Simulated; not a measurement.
# KI2F7, r2SCAN50: a self-consistent calculation at fixed positions

Program: an electronic-structure code (development build), plane waves with its own PAW datasets. The cell is a known structure type with other elements put in, at an estimated volume. It was generated, and needn't be a real material.

## Input

Lengths are in Å, energies in eV and positions fractional. Keys for the starting density, mixing and convergence are left out.

```yaml
crystal:
  lattice:
    - [6.95307, 0.0, 0.0]
    - [0.0, 4.491589, 0.0]
    - [-2.998149, 0.0, 6.16349]
  atoms:
    - { symbol: K, position: [0.5, 0.5, 0.0] }
    - { symbol: I, position: [0.1922, 0.0, 0.3088] }
    - { symbol: I, position: [0.8078, 0.0, 0.6912] }
    - { symbol: F, position: [0.543, 0.0, 0.329] }
    - { symbol: F, position: [0.457, 0.0, 0.671] }
    - { symbol: F, position: [0.1674, 0.0, 0.9546] }
    - { symbol: F, position: [0.8326, 0.0, 0.0454] }
    - { symbol: F, position: [0.2112, 0.5, 0.2932] }
    - { symbol: F, position: [0.7888, 0.5, 0.7068] }
    - { symbol: F, position: [0.0, 0.8928, 0.5] }
kpoints:
  mp_grid: { grid: [2, 3, 2], shift: [0, 0, 0] }
magnetization:
  spin_polarized: false
scf:
  occupations: { method: fermi_dirac, width: 0.0176 }
hamiltonian:
  pseudopotentials: { kind: paw }
  xc: r2scan50
basis:
  ecutwfc: 500
```

## Result

The hybrid ran on the mesh above. Its free energy and density were then corrected to a 3×4×3 mesh, by adding the change that an r2SCAN run showed between the two meshes.

- Free energy: -22248.4395 eV per cell, -2224.8439 eV per atom (its zero depends on the PAW datasets)
- Valence electrons: 92
- k-points at the start of the run: 8
- Spin: not polarised

Electrons near each atom are the smooth valence density's integral over a sphere (radii in Å: K 1.40, I 1.40, F 0.96). The spheres may overlap, only waves up to 11 Å⁻¹ are summed, and the values aren't ionic charges.

| Atom | Electrons |
|---|---|
| K 1 | 7.76 |
| I 2 | 14.54 |
| I 3 | 14.54 |
| F 4 | 6.70 |
| F 5 | 6.70 |
| F 6 | 6.71 |
| F 7 | 6.71 |
| F 8 | 6.71 |
| F 9 | 6.71 |
| F 10 | 6.68 |

Long-wave Fourier components of the smooth valence density, as its integral over the cell times exp(-iG·r), in electrons:

| h k l | d, Å | Re | Im |
|---|---|---|---|
| 1 0 0 | 6.253 | 6.39 | 0.00 |
| 0 0 1 | 6.163 | -6.70 | 0.00 |
| 1 0 -1 | 5.852 | 24.5 | 0.00 |
| 0 1 0 | 4.492 | 36.5 | 3.98 |
| 1 0 1 | 3.661 | -29.6 | 0.00 |
| 1 1 0 | 3.648 | 10.0 | 3.67 |
| 1 -1 0 | 3.648 | 10.0 | -3.67 |
| 0 1 1 | 3.630 | -9.60 | -3.68 |
| 0 1 -1 | 3.630 | -9.60 | -3.68 |
| 1 1 -1 | 3.563 | 12.6 | -3.64 |
| 1 -1 -1 | 3.563 | 12.6 | 3.64 |
| 2 0 -1 | 3.466 | 19.1 | 0.00 |
| 1 0 -2 | 3.421 | -19.1 | 0.00 |
| 2 0 0 | 3.126 | -10.4 | 0.00 |

This state isn't known to be the ground state.
